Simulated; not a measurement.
# C2H4Cl2FBr, r2SCAN: a self-consistent calculation at fixed positions

Program: an electronic-structure code (development build), plane waves with its own PAW datasets. The cell is a crystal's, with a point defect. It was generated, and needn't be a real material.

## Input

Lengths are in Å, energies in eV and positions fractional. Keys for the starting density, mixing and convergence are left out.

```yaml
crystal:
  lattice:
    - [6.996096, 0.028226, -0.000277]
    - [0.017299, 4.279929, 0.018296]
    - [-1.621674, 0.014497, 4.901723]
  atoms:
    - { symbol: C, position: [0.192311, 0.870101, 0.358029] }
    - { symbol: C, position: [0.814843, 0.378829, 0.64362] }
    - { symbol: H, position: [0.162496, 0.613117, 0.291564] }
    - { symbol: H, position: [0.842816, 0.099882, 0.720041] }
    - { symbol: H, position: [0.254777, 0.924299, 0.561595] }
    - { symbol: H, position: [0.733845, 0.394051, 0.415072] }
    - { symbol: Cl, position: [0.3685, 0.997388, 0.160389] }
    - { symbol: Cl, position: [0.635772, 0.487639, 0.815066] }
    - { symbol: F, position: [0.014638, 0.045523, 0.24972] }
    - { symbol: Br, position: [0.978375, 0.522781, 0.74187] }
kpoints:
  mp_grid: { grid: [3, 4, 4], shift: [0.0, 0.0, 0.5] }
magnetization:
  spin_polarized: false
scf:
  occupations: { method: fermi_dirac }
  lower_state_search: "off"
hamiltonian:
  pseudopotentials: { kind: paw }
  xc: r2scan
basis:
  ecutwfc: 500
```

## Result

- Free energy: -6324.5192 eV per cell, -632.4519 eV per atom (its zero depends on the PAW datasets)
- Energy extrapolated to zero smearing: -6324.5192 eV per cell
- Valence electrons: 40
- k-points at the start of the run: 24
- Spin: not polarised

Electrons near each atom are the smooth valence density's integral over a sphere (radii in Å: C 1.06, H 0.66, Cl 1.28, F 0.96, Br 1.40). The spheres may overlap, only waves up to 11 Å⁻¹ are summed, and the values aren't ionic charges.

| Atom | Electrons |
|---|---|
| C 1 | 4.49 |
| C 2 | 5.32 |
| H 3 | 0.80 |
| H 4 | 0.73 |
| H 5 | 0.95 |
| H 6 | 0.82 |
| Cl 7 | 6.23 |
| Cl 8 | 6.38 |
| F 9 | 6.81 |
| Br 10 | 7.75 |

Long-wave Fourier components of the smooth valence density, as its integral over the cell times exp(-iG·r), in electrons:

| h k l | d, Å | Re | Im |
|---|---|---|---|
| 1 0 0 | 6.642 | 7.63 | 0.32 |
| 0 0 1 | 4.902 | -1.00 | -0.97 |
| 1 0 -1 | 4.715 | 8.23 | 1.02 |
| 0 1 0 | 4.280 | 1.41 | -1.46 |
| 1 1 0 | 3.615 | 6.84 | -12.0 |
| 1 -1 0 | 3.581 | -3.33 | -9.96 |
| 1 0 1 | 3.459 | -14.7 | -2.50 |
| 2 0 0 | 3.321 | 2.46 | 0.09 |
| 2 0 -1 | 3.267 | 1.79 | 2.85 |
| 0 1 1 | 3.238 | 2.20 | -16.5 |
| 0 1 -1 | 3.210 | -0.76 | 16.2 |
| 1 -1 -1 | 3.170 | 1.55 | 4.69 |
| 1 1 -1 | 3.167 | -2.33 | 4.49 |
| 1 1 1 | 2.705 | -3.01 | -3.66 |

This state isn't known to be the ground state.
